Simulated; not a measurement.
# NaBr, r2SCAN: a self-consistent calculation at fixed positions

Program: an electronic-structure code (development build), plane waves with its own PAW datasets. The cell is a known structure type with other elements put in, at an estimated volume. It was generated, and needn't be a real material.

## Input

Lengths are in Å, energies in eV and positions fractional. Keys for the starting density, mixing and convergence are left out.

```yaml
crystal:
  lattice:
    - [0.0, 3.008203, 3.008203]
    - [3.008203, 0.0, 3.008203]
    - [3.008203, 3.008203, 0.0]
  atoms:
    - { symbol: Na, position: [0.0, 0.0, 0.0] }
    - { symbol: Br, position: [0.5, 0.5, 0.5] }
kpoints:
  mp_grid: { grid: [5, 5, 5], shift: [0.0, 0.0, 0.0] }
magnetization:
  spin_polarized: false
scf:
  occupations: { method: fermi_dirac, width: 0.0428 }
  lower_state_search: "off"
hamiltonian:
  pseudopotentials: { kind: paw }
  xc: r2scan
basis:
  ecutwfc: 500
```

## Result

- Free energy: -4285.0824 eV per cell, -2142.5412 eV per atom (its zero depends on the PAW datasets)
- Energy extrapolated to zero smearing: -4285.0824 eV per cell
- Valence electrons: 16
- k-points at the start of the run: 10
- Spin: not polarised

Electrons near each atom are the smooth valence density's integral over a sphere (radii in Å: Na 1.40, Br 1.40). The spheres may overlap, only waves up to 11 Å⁻¹ are summed, and the values aren't ionic charges.

| Atom | Electrons |
|---|---|
| Na 1 | 8.20 |
| Br 2 | 6.13 |

Long-wave Fourier components of the smooth valence density, as its integral over the cell times exp(-iG·r), in electrons:

| h k l | d, Å | Re | Im |
|---|---|---|---|
| 0 1 0 | 3.474 | 3.31 | 0.00 |
| 1 0 0 | 3.474 | 3.31 | 0.00 |
| 0 0 1 | 3.474 | 3.31 | 0.00 |
| 1 1 1 | 3.474 | 3.31 | 0.00 |
| 0 1 1 | 3.008 | 9.56 | 0.00 |
| 1 0 1 | 3.008 | 9.56 | 0.00 |
| 1 1 0 | 3.008 | 9.56 | 0.00 |
| 0 1 -1 | 2.127 | 6.60 | 0.00 |
| 1 0 -1 | 2.127 | 6.60 | 0.00 |
| 1 1 2 | 2.127 | 6.60 | 0.00 |
| 1 2 1 | 2.127 | 6.60 | 0.00 |
| 1 -1 0 | 2.127 | 6.60 | 0.00 |
| 2 1 1 | 2.127 | 6.60 | 0.00 |
| 0 1 2 | 1.814 | 4.60 | 0.00 |

This state isn't known to be the ground state.
